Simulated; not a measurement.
# TmRu2Ge2, a composed functional: a self-consistent calculation at fixed positions

Program: an electronic-structure code (development build), plane waves with its own PAW datasets. The cell matches entry 1538033 of the Crystallography Open Database, at 1.017 times its volume per atom.

## Input

Lengths are in Å, energies in eV and positions fractional. Keys for the starting density, mixing and convergence are left out.

```yaml
crystal:
  lattice:
    - [0.0, 4.225847, 0.0]
    - [4.225847, 0.0, 0.0]
    - [2.112923, 2.112923, -4.9263]
  atoms:
    - { symbol: Tm, position: [0.0, 0.0, 0.0] }
    - { symbol: Ru, position: [0.75, 0.25, 0.5] }
    - { symbol: Ru, position: [0.25, 0.75, 0.5] }
    - { symbol: Ge, position: [0.375, 0.375, 0.25] }
    - { symbol: Ge, position: [0.625, 0.625, 0.75] }
kpoints:
  mp_grid: { grid: [5, 5, 4], shift: [0.0, 0.0, 0.0] }
magnetization:
  spin_polarized: false
scf:
  occupations: { method: methfessel_paxton, width: 0.0445 }
  lower_state_search: "off"
hamiltonian:
  pseudopotentials: { kind: paw }
  xc: { exchange: { b88: 0.42, rpw86: 0.58 }, correlation: vwn5 }
basis:
  ecutwfc: 420
```

## Result

- Free energy: -33674.5917 eV per cell, -6734.9183 eV per atom (its zero depends on the PAW datasets)
- Energy extrapolated to zero smearing: -33674.5920 eV per cell
- Valence electrons: 83
- k-points at the start of the run: 33
- Spin: not polarised

Electrons near each atom are the smooth valence density's integral over a sphere (radii in Å: Tm 1.40, Ru 1.40, Ge 1.40). The spheres may overlap, only waves up to 11 Å⁻¹ are summed, and the values aren't ionic charges.

| Atom | Electrons |
|---|---|
| Tm 1 | 20.91 |
| Ru 2 | 15.44 |
| Ru 3 | 15.44 |
| Ge 4 | 13.56 |
| Ge 5 | 13.56 |

Long-wave Fourier components of the smooth valence density, as its integral over the cell times exp(-iG·r), in electrons:

| h k l | d, Å | Re | Im |
|---|---|---|---|
| 0 0 1 | 4.926 | -6.96 | 0.00 |
| 0 1 0 | 3.884 | 2.33 | 0.00 |
| 1 0 0 | 3.884 | 2.33 | 0.00 |
| 0 1 1 | 3.884 | 2.34 | 0.00 |
| 1 0 1 | 3.884 | 2.34 | 0.00 |
| 1 -1 0 | 2.988 | 15.8 | 0.00 |
| 1 1 1 | 2.988 | 15.8 | 0.00 |
| 0 1 -1 | 2.593 | 27.0 | 0.00 |
| 1 0 -1 | 2.593 | 27.0 | 0.00 |
| 0 1 2 | 2.593 | 27.0 | 0.00 |
| 1 0 2 | 2.593 | 27.0 | 0.00 |
| 1 -1 1 | 2.555 | 30.8 | 0.00 |
| 1 -1 -1 | 2.555 | 30.8 | 0.00 |
| 1 1 0 | 2.555 | 30.8 | 0.00 |

This state isn't known to be the ground state.
